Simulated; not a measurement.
# Au2C4, a composed functional: a self-consistent calculation at fixed positions

Program: an electronic-structure code (development build), plane waves with its own PAW datasets. The cell is a known structure type with other elements put in, then strained and with its atoms displaced. It was generated, and needn't be a real material.

## Input

Lengths are in Å, energies in eV and positions fractional. Keys for the starting density, mixing and convergence are left out.

```yaml
crystal:
  lattice:
    - [-0.063261, 0.027141, 4.264284]
    - [2.757053, -2.75641, 2.076269]
    - [2.775484, 2.71158, -2.154465]
  atoms:
    - { symbol: Au, position: [0.230926, 0.025994, 0.959978] }
    - { symbol: Au, position: [0.773787, 0.046316, 0.055158] }
    - { symbol: C, position: [0.666762, 0.506703, 0.797694] }
    - { symbol: C, position: [0.235262, 0.167368, 0.5481] }
    - { symbol: C, position: [0.273173, 0.514112, 0.215303] }
    - { symbol: C, position: [0.785754, 0.827422, 0.44383] }
kpoints:
  mp_grid: { grid: [5, 5, 5], shift: [0.5, 0.5, 0.0] }
magnetization:
  spin_polarized: false
scf:
  occupations: { method: cold, width: 0.2519 }
  lower_state_search: "off"
hamiltonian:
  pseudopotentials: { kind: paw }
  xc: { exchange: { pbe: 0.27, rpw86: 0.73 }, correlation: lda }
basis:
  ecutwfc: 420
```

## Result

- Free energy: -27608.3061 eV per cell, -4601.3844 eV per atom (its zero depends on the PAW datasets)
- Energy extrapolated to zero smearing: -27608.3096 eV per cell
- Valence electrons: 54
- k-points at the start of the run: 63
- Spin: not polarised

Electrons near each atom are the smooth valence density's integral over a sphere (radii in Å: Au 1.40, C 1.06). The spheres may overlap, only waves up to 11 Å⁻¹ are summed, and the values aren't ionic charges.

| Atom | Electrons |
|---|---|
| Au 1 | 19.03 |
| Au 2 | 19.00 |
| C 3 | 3.36 |
| C 4 | 3.53 |
| C 5 | 3.36 |
| C 6 | 3.44 |

Long-wave Fourier components of the smooth valence density, as its integral over the cell times exp(-iG·r), in electrons:

| h k l | d, Å | Re | Im |
|---|---|---|---|
| 0 1 0 | 3.929 | 24.3 | -5.86 |
| 0 0 1 | 3.867 | 22.6 | -1.44 |
| 1 0 -1 | 3.424 | -2.49 | 1.03 |
| 1 0 0 | 3.388 | 2.60 | -0.41 |
| 1 1 -1 | 3.348 | -3.71 | -0.34 |
| 1 1 0 | 3.330 | 2.62 | -0.79 |
| 0 1 1 | 2.765 | 17.8 | -5.40 |
| 0 1 -1 | 2.747 | 16.5 | -3.68 |
| 1 -1 -1 | 2.177 | -8.55 | -1.34 |
| 1 -1 0 | 2.164 | 4.56 | 0.23 |
| 1 0 -2 | 2.146 | -3.13 | -0.25 |
| 2 1 -1 | 2.131 | -10.8 | 3.64 |
| 1 1 -2 | 2.123 | -8.72 | 0.55 |
| 1 2 -1 | 2.119 | 4.16 | 0.29 |

This state isn't known to be the ground state.
